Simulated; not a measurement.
# ClGe, a composed functional: a self-consistent calculation at fixed positions

Program: an electronic-structure code (development build), plane waves with its own PAW datasets. The system is an isolated atom, molecule or cluster in a periodic box.

## Input

Lengths are in Å, energies in eV and positions fractional. Keys for the starting density, mixing and convergence are left out.

```yaml
crystal:
  lattice:
    - [10.205321, 0.0, 0.0]
    - [0.0, 10.205321, 0.0]
    - [0.0, 0.0, 10.205321]
  atoms:
    - { symbol: Cl, position: [0.5, 0.5, 0.38573635], spin: 1.0 }
    - { symbol: Ge, position: [0.5, 0.5, 0.61426365] }
kpoints:
  mp_grid: { grid: [1, 1, 1], shift: [0, 0, 0] }
magnetization:
  spin_polarized: true
scf:
  occupations: { method: fermi_dirac }
hamiltonian:
  pseudopotentials: { kind: paw }
  xc: { preset: r2scan0, exx: 0.093 }
basis:
  ecutwfc: 500
```

## Result

- Free energy: -5384.8872 eV per cell, -2692.4436 eV per atom (its zero depends on the PAW datasets)
- Valence electrons: 21
- Spin: collinear
- Total spin moment of the cell: about 1.0 μB

Electrons near each atom are the smooth valence density's integral over a sphere (radii in Å: Cl 1.28, Ge 1.40). The spheres may overlap, only waves up to 11 Å⁻¹ are summed, and the values aren't ionic charges. The spin moments are the program's own, from other spheres that don't overlap.

| Atom | Electrons | Spin moment, μB |
|---|---|---|
| Cl 1 | 6.16 | 0.03 |
| Ge 2 | 12.41 | 0.26 |

Long-wave Fourier components of the smooth valence density, as its integral over the cell times exp(-iG·r), in electrons:

| h k l | d, Å | Re | Im |
|---|---|---|---|
| 0 0 1 | 10.205 | -15.1 | 4.22 |
| 0 1 0 | 10.205 | -20.0 | 0.00 |
| 1 0 0 | 10.205 | -20.0 | 0.00 |
| 0 1 1 | 7.216 | 14.4 | -4.18 |
| 0 1 -1 | 7.216 | 14.4 | 4.18 |
| 1 0 1 | 7.216 | 14.4 | -4.18 |
| 1 0 -1 | 7.216 | 14.4 | 4.18 |
| 1 1 0 | 7.216 | 18.9 | 0.00 |
| 1 -1 0 | 7.216 | 19.2 | 0.00 |
| 1 1 1 | 5.892 | -13.6 | 4.07 |
| 1 1 -1 | 5.892 | -13.6 | -4.07 |
| 1 -1 1 | 5.892 | -13.8 | 4.24 |
| 1 -1 -1 | 5.892 | -13.8 | -4.24 |
| 0 0 2 | 5.103 | 2.31 | -6.11 |

This state isn't known to be the ground state.
